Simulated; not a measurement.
# K2Sb4, PBE: a self-consistent calculation at fixed positions

Program: an electronic-structure code (development build), plane waves with its own PAW datasets. The cell is a known structure type with other elements put in, at an estimated volume. It was generated, and needn't be a real material.

## Input

Lengths are in Å, energies in eV and positions fractional. Keys for the starting density, mixing and convergence are left out.

```yaml
crystal:
  lattice:
    - [6.45434, 0.0, 0.0]
    - [0.0, 7.234244, 0.0]
    - [0.0, 0.0, 3.538003]
  atoms:
    - { symbol: K, position: [0.0, 0.0, 0.0] }
    - { symbol: K, position: [0.5, 0.5, 0.5] }
    - { symbol: Sb, position: [0.188, 0.357, 0.0] }
    - { symbol: Sb, position: [0.812, 0.643, 0.0] }
    - { symbol: Sb, position: [0.688, 0.143, 0.5] }
    - { symbol: Sb, position: [0.312, 0.857, 0.5] }
kpoints:
  mp_grid: { grid: [3, 3, 5], shift: [0.0, 0.0, 0.5] }
magnetization:
  spin_polarized: false
scf:
  occupations: { method: fermi_dirac, width: 0.0279 }
  lower_state_search: "off"
hamiltonian:
  pseudopotentials: { kind: paw }
  xc: pbe
basis:
  ecutwfc: 420
```

## Result

- Free energy: -29007.0694 eV per cell, -4834.5116 eV per atom (its zero depends on the PAW datasets)
- Energy extrapolated to zero smearing: -29007.0588 eV per cell
- Valence electrons: 78
- k-points at the start of the run: 12
- Spin: not polarised

Electrons near each atom are the smooth valence density's integral over a sphere (radii in Å: K 1.40, Sb 1.40). The spheres may overlap, only waves up to 11 Å⁻¹ are summed, and the values aren't ionic charges.

| Atom | Electrons |
|---|---|
| K 1 | 8.23 |
| K 2 | 8.23 |
| Sb 3 | 13.02 |
| Sb 4 | 13.02 |
| Sb 5 | 13.02 |
| Sb 6 | 13.02 |

Long-wave Fourier components of the smooth valence density, as its integral over the cell times exp(-iG·r), in electrons:

| h k l | d, Å | Re | Im |
|---|---|---|---|
| 1 1 0 | 4.816 | 2.51 | 0.00 |
| 1 -1 0 | 4.816 | 2.51 | 0.00 |
| 0 2 0 | 3.617 | 2.51 | 0.00 |
| 2 0 0 | 3.227 | -16.0 | 0.00 |
| 0 1 1 | 3.178 | -12.5 | 0.00 |
| 0 1 -1 | 3.178 | -12.5 | 0.00 |
| 1 2 0 | 3.155 | 33.2 | 0.00 |
| 1 -2 0 | 3.155 | -33.2 | 0.00 |
| 1 0 1 | 3.103 | 24.1 | 0.00 |
| 1 0 -1 | 3.103 | 24.1 | 0.00 |
| 2 1 0 | 2.947 | -19.1 | 0.00 |
| 2 -1 0 | 2.947 | 19.1 | 0.00 |
| 1 1 1 | 2.851 | -24.4 | 0.00 |
| 1 1 -1 | 2.851 | -24.4 | 0.00 |

This state isn't known to be the ground state.
